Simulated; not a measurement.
# CuBr3Rb, PBE: a self-consistent calculation at fixed positions

Program: an electronic-structure code (development build), plane waves with its own PAW datasets. The cell is a known structure type with other elements put in, at an estimated volume. It was generated, and needn't be a real material.

## Input

Lengths are in Å, energies in eV and positions fractional. Keys for the starting density, mixing and convergence are left out.

```yaml
crystal:
  lattice:
    - [5.13769914, 0.0, 0.0]
    - [0.0, 5.13769914, 0.0]
    - [0.0, 0.0, 5.13769914]
  atoms:
    - { symbol: Cu, position: [0.0, 0.0, 0.0], spin: 1.0 }
    - { symbol: Br, position: [0.5, 0.0, 0.0] }
    - { symbol: Br, position: [0.0, 0.5, 0.0] }
    - { symbol: Br, position: [0.0, 0.0, 0.5] }
    - { symbol: Rb, position: [0.5, 0.5, 0.5] }
kpoints:
  mp_grid: { grid: [4, 4, 4], shift: [0.0, 0.0, 0.0] }
magnetization:
  spin_polarized: true
scf:
  occupations: { method: fermi_dirac, width: 0.0222 }
hamiltonian:
  pseudopotentials: { kind: paw }
  xc: pbe
basis:
  ecutwfc: 420
```

## Result

- Free energy: -18246.3580 eV per cell, -3649.2716 eV per atom (its zero depends on the PAW datasets)
- Energy extrapolated to zero smearing: -18246.3554 eV per cell
- Valence electrons: 49
- k-points at the start of the run: 10
- Spin: collinear, with every site's spin moment under 0.01 μB

Electrons near each atom are the smooth valence density's integral over a sphere (radii in Å: Cu 1.40, Br 1.40, Rb 1.40). The spheres may overlap, only waves up to 11 Å⁻¹ are summed, and the values aren't ionic charges.

| Atom | Electrons |
|---|---|
| Cu 1 | 18.24 |
| Br 2 | 6.10 |
| Br 3 | 6.10 |
| Br 4 | 6.10 |
| Rb 5 | 7.48 |

Long-wave Fourier components of the smooth valence density, as its integral over the cell times exp(-iG·r), in electrons:

| h k l | d, Å | Re | Im |
|---|---|---|---|
| 0 0 1 | 5.138 | 15.6 | 0.00 |
| 0 1 0 | 5.138 | 15.6 | 0.00 |
| 1 0 0 | 5.138 | 15.6 | 0.00 |
| 0 1 1 | 3.633 | 16.8 | 0.00 |
| 0 1 -1 | 3.633 | 16.8 | 0.00 |
| 1 0 1 | 3.633 | 16.8 | 0.00 |
| 1 0 -1 | 3.633 | 16.8 | 0.00 |
| 1 1 0 | 3.633 | 16.8 | 0.00 |
| 1 -1 0 | 3.633 | 16.8 | 0.00 |
| 1 1 1 | 2.966 | 1.91 | 0.00 |
| 1 1 -1 | 2.966 | 1.91 | 0.00 |
| 1 -1 1 | 2.966 | 1.91 | 0.00 |
| 1 -1 -1 | 2.966 | 1.91 | 0.00 |
| 0 0 2 | 2.569 | 22.7 | 0.00 |

This state isn't known to be the ground state.
